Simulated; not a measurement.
# Cu2Te2, PBE +U: a self-consistent calculation at fixed positions

Program: an electronic-structure code (development build), plane waves with its own PAW datasets. The cell is a known structure type with other elements put in, at an estimated volume. It was generated, and needn't be a real material.

## Input

Lengths are in Å, energies in eV and positions fractional. Keys for the starting density, mixing and convergence are left out.

```yaml
crystal:
  lattice:
    - [5.84089924, 2.92044962, 2.92044962]
    - [2.92044962, 5.84089924, 2.92044962]
    - [2.92044962, 2.92044962, 5.84089924]
  atoms:
    - { symbol: Cu, position: [0.0, 0.0, 0.0], spin: 1.0 }
    - { symbol: Cu, position: [0.5, 0.5, 0.5], spin: 1.0 }
    - { symbol: Te, position: [0.25, 0.25, 0.25] }
    - { symbol: Te, position: [0.75, 0.75, 0.75] }
kpoints:
  mp_grid: { grid: [5, 5, 5], shift: [0.5, 0.5, 0.5] }
magnetization:
  spin_polarized: true
scf:
  occupations: { method: fermi_dirac, width: 0.0286 }
hamiltonian:
  pseudopotentials: { kind: paw }
  xc: pbe
  hubbard:
    projectors: all-electron-ortho-atomic
    sites: [{ species: Cu, l: d, u_eff: 4.06 }]
basis:
  ecutwfc: 420
```

## Result

- Free energy: -27208.8396 eV per cell, -6802.2099 eV per atom (its zero depends on the PAW datasets)
- Energy extrapolated to zero smearing: -27208.8341 eV per cell
- Valence electrons: 70
- k-points at the start of the run: 19
- Spin: collinear, with every site's spin moment under 0.01 μB

Electrons near each atom are the smooth valence density's integral over a sphere (radii in Å: Cu 1.40, Te 1.40). The spheres may overlap, only waves up to 11 Å⁻¹ are summed, and the values aren't ionic charges.

| Atom | Electrons |
|---|---|
| Cu 1 | 18.22 |
| Cu 2 | 18.22 |
| Te 3 | 13.99 |
| Te 4 | 13.99 |

Long-wave Fourier components of the smooth valence density, as the integral over the cell of the density times exp(-iG·r), in electrons:

| h k l | d, Å | Re | Im |
|---|---|---|---|
| 1 0 1 | 3.372 | 10.0 | 0.00 |
| 2 2 2 | 3.372 | 10.0 | 0.00 |
| 0 1 1 | 3.372 | 10.0 | 0.00 |
| 1 1 0 | 3.372 | 10.0 | 0.00 |
| 1 1 2 | 2.920 | 47.0 | 0.00 |
| 1 2 1 | 2.920 | 47.0 | 0.00 |
| 2 1 1 | 2.920 | 47.0 | 0.00 |
| 0 1 -1 | 2.065 | 35.9 | 0.00 |
| 1 -1 0 | 2.065 | 35.9 | 0.00 |
| 2 3 3 | 2.065 | 35.9 | 0.00 |
| 3 2 3 | 2.065 | 35.9 | 0.00 |
| 3 3 2 | 2.065 | 35.9 | 0.00 |
| 1 0 -1 | 2.065 | 35.9 | 0.00 |
| 4 3 3 | 1.761 | 10.5 | 0.00 |

This state isn't known to be the ground state.
